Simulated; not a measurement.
# Eu2Li2F8, a composed functional: a self-consistent calculation at fixed positions

Program: an electronic-structure code (development build), plane waves with its own PAW datasets. The cell is a known structure type with other elements put in, at an estimated volume. It was generated, and needn't be a real material.

## Input

Lengths are in Å, energies in eV and positions fractional. Keys for the starting density, mixing and convergence are left out.

```yaml
crystal:
  lattice:
    - [-0.451975, 0.0, 4.891643]
    - [5.180465, 0.0, 0.0]
    - [2.364245, 5.352168, 2.445822]
  atoms:
    - { symbol: Eu, position: [0.121, 0.371, 0.758] }
    - { symbol: Eu, position: [0.879, 0.629, 0.242] }
    - { symbol: Li, position: [0.638, 0.888, 0.724] }
    - { symbol: Li, position: [0.362, 0.112, 0.276] }
    - { symbol: F, position: [0.8398, 0.6408, 0.5924] }
    - { symbol: F, position: [0.5678, 0.2668, 0.5924] }
    - { symbol: F, position: [0.1602, 0.3592, 0.4076] }
    - { symbol: F, position: [0.4322, 0.7332, 0.4076] }
    - { symbol: F, position: [0.7243, 0.3983, 0.0634] }
    - { symbol: F, position: [0.2123, 0.0383, 0.0634] }
    - { symbol: F, position: [0.2757, 0.6017, 0.9366] }
    - { symbol: F, position: [0.7877, 0.9617, 0.9366] }
kpoints:
  mp_grid: { grid: [4, 4, 4], shift: [0.5, 0.5, 0.5] }
magnetization:
  spin_polarized: false
scf:
  occupations: { method: fermi_dirac, width: 0.0764 }
  lower_state_search: standard
hamiltonian:
  pseudopotentials: { kind: paw }
  xc: { exchange: r2scan, correlation: pbe }
basis:
  ecutwfc: 500
```

## Result

- Free energy: -24454.4419 eV per cell, -2037.8702 eV per atom (its zero depends on the PAW datasets)
- Energy extrapolated to zero smearing: -24454.4419 eV per cell
- Valence electrons: 96
- k-points at the start of the run: 20
- Spin: not polarised

Electrons near each atom are the smooth valence density's integral over a sphere (radii in Å: Eu 1.40, Li 1.40, F 0.96). The spheres may overlap, only waves up to 11 Å⁻¹ are summed, and the values aren't ionic charges.

| Atom | Electrons |
|---|---|
| Eu 1 | 14.89 |
| Eu 2 | 14.89 |
| Li 3 | 3.68 |
| Li 4 | 3.68 |
| F 5 | 6.83 |
| F 6 | 6.83 |
| F 7 | 6.83 |
| F 8 | 6.83 |
| F 9 | 6.82 |
| F 10 | 6.82 |
| F 11 | 6.82 |
| F 12 | 6.82 |

Long-wave Fourier components of the smooth valence density, as the integral over the cell of the density times exp(-iG·r), in electrons:

| h k l | d, Å | Re | Im |
|---|---|---|---|
| 0 0 1 | 5.352 | 2.89 | 0.00 |
| 0 1 0 | 4.647 | -21.5 | 0.00 |
| 0 1 1 | 4.647 | 21.5 | 0.00 |
| 1 0 0 | 4.449 | 11.3 | 0.00 |
| 1 0 1 | 4.449 | 11.3 | 0.00 |
| 1 -1 1 | 3.057 | -19.2 | 0.00 |
| 1 -1 -1 | 3.057 | 19.2 | 0.00 |
| 0 1 -1 | 2.934 | -1.58 | 0.00 |
| 0 1 2 | 2.934 | 1.58 | 0.00 |
| 1 0 2 | 2.883 | 2.74 | 0.00 |
| 1 0 -1 | 2.883 | 2.74 | 0.00 |
| 1 1 0 | 2.868 | -19.5 | 0.00 |
| 1 1 2 | 2.868 | 19.5 | 0.00 |
| 0 0 2 | 2.676 | 2.48 | 0.00 |

This state isn't known to be the ground state. Spin polarisation was switched off, and a magnetic state may lie much lower.
